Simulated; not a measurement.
# Ni2F4, PBE +U: a self-consistent calculation at fixed positions

Program: an electronic-structure code (development build), plane waves with its own PAW datasets. The cell is a known structure type with other elements put in, at an estimated volume. It was generated, and needn't be a real material.

## Input

Lengths are in Å, energies in eV and positions fractional. Keys for the starting density, mixing and convergence are left out.

```yaml
crystal:
  lattice:
    - [4.76324919, 0.0, 0.0]
    - [0.0, 4.76324919, 0.0]
    - [0.0, 0.0, 3.13112984]
  atoms:
    - { symbol: Ni, position: [0.0, 0.0, 0.0], spin: 2.0 }
    - { symbol: Ni, position: [0.5, 0.5, 0.5], spin: -2.0 }
    - { symbol: F, position: [0.304, 0.304, 0.0] }
    - { symbol: F, position: [0.696, 0.696, 0.0] }
    - { symbol: F, position: [0.804, 0.196, 0.5] }
    - { symbol: F, position: [0.196, 0.804, 0.5] }
kpoints:
  mp_grid: { grid: [4, 4, 6], shift: [0.5, 0.5, 0.0] }
magnetization:
  spin_polarized: true
scf:
  occupations: { method: gaussian, width: 0.0306 }
hamiltonian:
  pseudopotentials: { kind: paw }
  xc: pbe
  hubbard:
    projectors: all-electron-ortho-atomic
    sites: [{ species: Ni, l: d, u_eff: 5.54 }]
basis:
  ecutwfc: 420
```

## Result

- Free energy: -14910.7269 eV per cell, -2485.1212 eV per atom (its zero depends on the PAW datasets)
- Energy extrapolated to zero smearing: -14910.7269 eV per cell
- Valence electrons: 64
- k-points at the start of the run: 24
- Spin: collinear
- Total spin moment of the cell: about 0.0 μB

Electrons near each atom are the smooth valence density's integral over a sphere (radii in Å: Ni 1.38, F 0.96). The spheres may overlap, only waves up to 11 Å⁻¹ are summed, and the values aren't ionic charges. The spin moments are the program's own, from other spheres that don't overlap.

| Atom | Electrons | Spin moment, μB |
|---|---|---|
| Ni 1 | 17.35 | 1.75 |
| Ni 2 | 17.35 | -1.75 |
| F 3 | 6.74 | -0.03 |
| F 4 | 6.74 | -0.03 |
| F 5 | 6.74 | 0.03 |
| F 6 | 6.74 | 0.03 |

Long-wave Fourier components of the smooth valence density, as its integral over the cell times exp(-iG·r), in electrons:

| h k l | d, Å | Re | Im |
|---|---|---|---|
| 1 1 0 | 3.368 | 30.5 | 0.00 |
| 1 -1 0 | 3.368 | 30.5 | 0.00 |
| 0 1 1 | 2.616 | 18.3 | 0.00 |
| 0 1 -1 | 2.616 | 18.3 | 0.00 |
| 1 0 1 | 2.616 | 18.3 | 0.00 |
| 1 0 -1 | 2.616 | 18.3 | 0.00 |
| 0 2 0 | 2.382 | 9.12 | 0.00 |
| 2 0 0 | 2.382 | 9.12 | 0.00 |
| 1 1 1 | 2.293 | -16.2 | 0.00 |
| 1 1 -1 | 2.293 | -16.2 | 0.00 |
| 1 -1 1 | 2.293 | 16.2 | 0.00 |
| 1 -1 -1 | 2.293 | 16.2 | 0.00 |
| 1 2 0 | 2.130 | 10.1 | 0.00 |
| 1 -2 0 | 2.130 | -10.1 | 0.00 |

This state isn't known to be the ground state.
